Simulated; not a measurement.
# Ca2Na4S8, a composed functional: a self-consistent calculation at fixed positions

Program: an electronic-structure code (development build), plane waves with its own PAW datasets. The cell is a known structure type with other elements put in, at an estimated volume. It was generated, and needn't be a real material.

## Input

Lengths are in Å, energies in eV and positions fractional. Keys for the starting density, mixing and convergence are left out.

```yaml
crystal:
  lattice:
    - [0.0, 5.317887, 5.317887]
    - [5.317887, 0.0, 5.317887]
    - [5.317887, 5.317887, 0.0]
  atoms:
    - { symbol: Ca, position: [0.0, 0.0, 0.0] }
    - { symbol: Ca, position: [0.25, 0.25, 0.25] }
    - { symbol: Na, position: [0.625, 0.625, 0.625] }
    - { symbol: Na, position: [0.125, 0.625, 0.625] }
    - { symbol: Na, position: [0.625, 0.625, 0.125] }
    - { symbol: Na, position: [0.625, 0.125, 0.625] }
    - { symbol: S, position: [0.393, 0.393, 0.393] }
    - { symbol: S, position: [0.429, 0.857, 0.857] }
    - { symbol: S, position: [0.393, 0.393, 0.821] }
    - { symbol: S, position: [0.857, 0.429, 0.857] }
    - { symbol: S, position: [0.821, 0.393, 0.393] }
    - { symbol: S, position: [0.857, 0.857, 0.857] }
    - { symbol: S, position: [0.393, 0.821, 0.393] }
    - { symbol: S, position: [0.857, 0.857, 0.429] }
kpoints:
  mp_grid: { grid: [3, 3, 3], shift: [0.0, 0.0, 0.0] }
magnetization:
  spin_polarized: false
scf:
  occupations: { method: fermi_dirac }
  lower_state_search: "off"
hamiltonian:
  pseudopotentials: { kind: paw }
  xc: { exchange: r2scan, correlation: pbe }
basis:
  ecutwfc: 500
```

## Result

- Free energy: -16847.1676 eV per cell, -1203.3691 eV per atom (its zero depends on the PAW datasets)
- Energy extrapolated to zero smearing: -16846.8132 eV per cell
- Valence electrons: 104
- k-points at the start of the run: 4
- Spin: not polarised

Electrons near each atom are the smooth valence density's integral over a sphere (radii in Å: Ca 1.40, Na 1.40, S 1.32). The spheres may overlap, only waves up to 11 Å⁻¹ are summed, and the values aren't ionic charges.

| Atom | Electrons |
|---|---|
| Ca 1 | 8.52 |
| Ca 2 | 8.52 |
| Na 3 | 8.81 |
| Na 4 | 8.81 |
| Na 5 | 8.81 |
| Na 6 | 8.81 |
| S 7 | 5.18 |
| S 8 | 5.18 |
| S 9 | 5.18 |
| S 10 | 5.18 |
| S 11 | 5.18 |
| S 12 | 5.18 |
| S 13 | 5.18 |
| S 14 | 5.18 |

Long-wave Fourier components of the smooth valence density, as its integral over the cell times exp(-iG·r), in electrons:

| h k l | d, Å | Re | Im |
|---|---|---|---|
| 0 1 0 | 6.141 | -8.02 | 8.02 |
| 1 0 0 | 6.141 | -8.02 | 8.02 |
| 1 1 1 | 6.141 | -8.02 | -8.02 |
| 0 0 1 | 6.141 | -8.02 | 8.02 |
| 1 -1 0 | 3.760 | 14.5 | 0.00 |
| 1 2 1 | 3.760 | 14.5 | 0.00 |
| 2 1 1 | 3.760 | 14.5 | 0.00 |
| 0 1 -1 | 3.760 | 14.5 | 0.00 |
| 1 0 -1 | 3.760 | 14.5 | 0.00 |
| 1 1 2 | 3.760 | 14.5 | 0.00 |
| 0 2 1 | 3.207 | 14.6 | 14.6 |
| 2 0 1 | 3.207 | 14.6 | 14.6 |
| 1 -1 1 | 3.207 | 14.6 | -14.6 |
| 1 -1 -1 | 3.207 | 14.6 | 14.6 |

This state isn't known to be the ground state.
